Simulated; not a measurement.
# Sr2ZnN2, PBE: a self-consistent calculation at fixed positions

Program: an electronic-structure code (development build), plane waves with its own PAW datasets. The cell is strained, with displaced atoms. It was generated, and needn't be a real material.

## Input

Lengths are in Å, energies in eV and positions fractional. Keys for the starting density, mixing and convergence are left out.

```yaml
crystal:
  lattice:
    - [-0.039894, 3.938401, -0.002129]
    - [3.788563, -0.039894, -0.039345]
    - [1.940312, 1.952822, -6.391711]
  atoms:
    - { symbol: Sr, position: [0.330268, 0.356788, 0.325834] }
    - { symbol: Sr, position: [0.674887, 0.661176, 0.664555] }
    - { symbol: Zn, position: [0.976338, 0.979009, 0.988963] }
    - { symbol: "N", position: [0.120553, 0.144705, 0.710029] }
    - { symbol: "N", position: [0.825699, 0.837888, 0.294258] }
kpoints:
  mp_grid: { grid: [5, 5, 3], shift: [0.5, 0.0, 0.0] }
magnetization:
  spin_polarized: false
scf:
  occupations: { method: cold, width: 0.0426 }
  lower_state_search: "off"
hamiltonian:
  pseudopotentials: { kind: paw }
  xc: pbe
basis:
  ecutwfc: 420
```

## Result

- Free energy: -11178.0029 eV per cell, -2235.6006 eV per atom (its zero depends on the PAW datasets)
- Energy extrapolated to zero smearing: -11178.0029 eV per cell
- Valence electrons: 42
- k-points at the start of the run: 38
- Spin: not polarised

Electrons near each atom are the smooth valence density's integral over a sphere (radii in Å: Sr 1.40, Zn 1.40, N 1.02). The spheres may overlap, only waves up to 11 Å⁻¹ are summed, and the values aren't ionic charges.

| Atom | Electrons |
|---|---|
| Sr 1 | 8.16 |
| Sr 2 | 8.17 |
| Zn 3 | 11.92 |
| N 4 | 4.82 |
| N 5 | 4.74 |

Long-wave Fourier components of the smooth valence density, as the integral over the cell of the density times exp(-iG·r), in electrons:

| h k l | d, Å | Re | Im |
|---|---|---|---|
| 0 0 1 | 6.370 | 0.42 | 0.54 |
| 1 0 1 | 3.764 | 7.80 | 2.72 |
| 1 0 0 | 3.761 | 8.68 | 2.33 |
| 0 1 1 | 3.651 | 9.33 | 2.19 |
| 0 1 0 | 3.610 | 7.21 | 1.84 |
| 0 0 2 | 3.185 | -3.39 | 1.07 |
| 1 0 2 | 2.889 | 10.6 | 1.84 |
| 1 0 -1 | 2.885 | 10.9 | -0.90 |
| 0 1 2 | 2.856 | 10.6 | 2.05 |
| 0 1 -1 | 2.798 | 10.4 | -0.65 |
| 1 -1 0 | 2.758 | 22.7 | 1.21 |
| 1 1 1 | 2.702 | 21.7 | 3.70 |
| 1 -1 -1 | 2.544 | 1.78 | -0.63 |
| 1 -1 1 | 2.518 | 2.97 | 0.29 |

This state isn't known to be the ground state.
